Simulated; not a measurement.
# SrF6Cr, PBE +U: a self-consistent calculation at fixed positions

Program: an electronic-structure code (development build), plane waves with its own PAW datasets. The cell is strained, with displaced atoms. It was generated, and needn't be a real material.

## Input

Lengths are in Å, energies in eV and positions fractional. Keys for the starting density, mixing and convergence are left out.

```yaml
crystal:
  lattice:
    - [3.629609, 2.096203, 2.336884]
    - [-3.629485, 2.095453, 2.337363]
    - [-0.000587, -4.193187, 2.338497]
  atoms:
    - { symbol: Sr, position: [0.499318, 0.492356, 0.520462] }
    - { symbol: F, position: [0.29017, 0.879163, 0.279744] }
    - { symbol: F, position: [0.232947, 0.234981, 0.87817] }
    - { symbol: F, position: [0.874783, 0.283905, 0.267526] }
    - { symbol: F, position: [0.713244, 0.14182, 0.745983] }
    - { symbol: F, position: [0.127494, 0.722868, 0.75825] }
    - { symbol: F, position: [0.724796, 0.741434, 0.127047] }
    - { symbol: Cr, position: [0.041655, 0.969187, 0.012399] }
kpoints:
  mp_grid: { grid: [4, 4, 4], shift: [0.5, 0.5, 0.5] }
magnetization:
  spin_polarized: true
scf:
  occupations: { method: fermi_dirac, width: 0.1344 }
hamiltonian:
  pseudopotentials: { kind: paw }
  xc: pbe
  hubbard: { projectors: atomic, sites: [{ species: Cr, l: d, u_eff: 6.85 }] }
basis:
  ecutwfc: 420
```

## Result

- Free energy: -11771.5699 eV per cell, -1471.4462 eV per atom (its zero depends on the PAW datasets)
- Energy extrapolated to zero smearing: -11771.4932 eV per cell
- Valence electrons: 66
- k-points at the start of the run: 32
- Spin: collinear
- Total spin moment of the cell: about 2.0 μB

Electrons near each atom are the smooth valence density's integral over a sphere (radii in Å: Sr 1.40, F 0.96, Cr 1.40). The spheres may overlap, only waves up to 11 Å⁻¹ are summed, and the values aren't ionic charges. The spin moments are the program's own, from other spheres that don't overlap.

| Atom | Electrons | Spin moment, μB |
|---|---|---|
| Sr 1 | 7.94 | 0.00 |
| F 2 | 6.74 | -0.06 |
| F 3 | 6.75 | -0.10 |
| F 4 | 6.64 | -0.13 |
| F 5 | 6.64 | -0.13 |
| F 6 | 6.78 | -0.04 |
| F 7 | 6.67 | -0.12 |
| Cr 8 | 15.07 | 1.95 |

Eigenvalues of the Hubbard occupation matrices (spin up; spin down):

- Cr 8 3d: 0.47 0.51 0.74 0.97 0.98; 0.16 0.18 0.20 0.37 0.41

Long-wave Fourier components of the smooth valence density, as its integral over the cell times exp(-iG·r), in electrons:

| h k l | d, Å | Re | Im |
|---|---|---|---|
| 0 0 1 | 4.683 | 11.8 | -0.04 |
| 0 1 0 | 4.681 | 10.8 | 1.26 |
| 1 0 0 | 4.681 | 9.69 | -2.86 |
| 1 0 -1 | 3.631 | 10.0 | -2.14 |
| 0 1 -1 | 3.630 | 9.18 | 3.52 |
| 1 -1 0 | 3.630 | 6.05 | -4.69 |
| 0 1 1 | 3.063 | 18.3 | 1.24 |
| 1 0 1 | 3.062 | 18.2 | -2.56 |
| 1 1 0 | 3.062 | 15.5 | -3.31 |
| 1 -1 -1 | 2.869 | 11.5 | -2.81 |
| 1 1 -1 | 2.869 | 14.0 | -1.94 |
| 1 -1 1 | 2.869 | 13.2 | -3.79 |
| 0 0 2 | 2.341 | -7.27 | 0.95 |
| 0 2 0 | 2.340 | -8.11 | 2.31 |

This state isn't known to be the ground state.
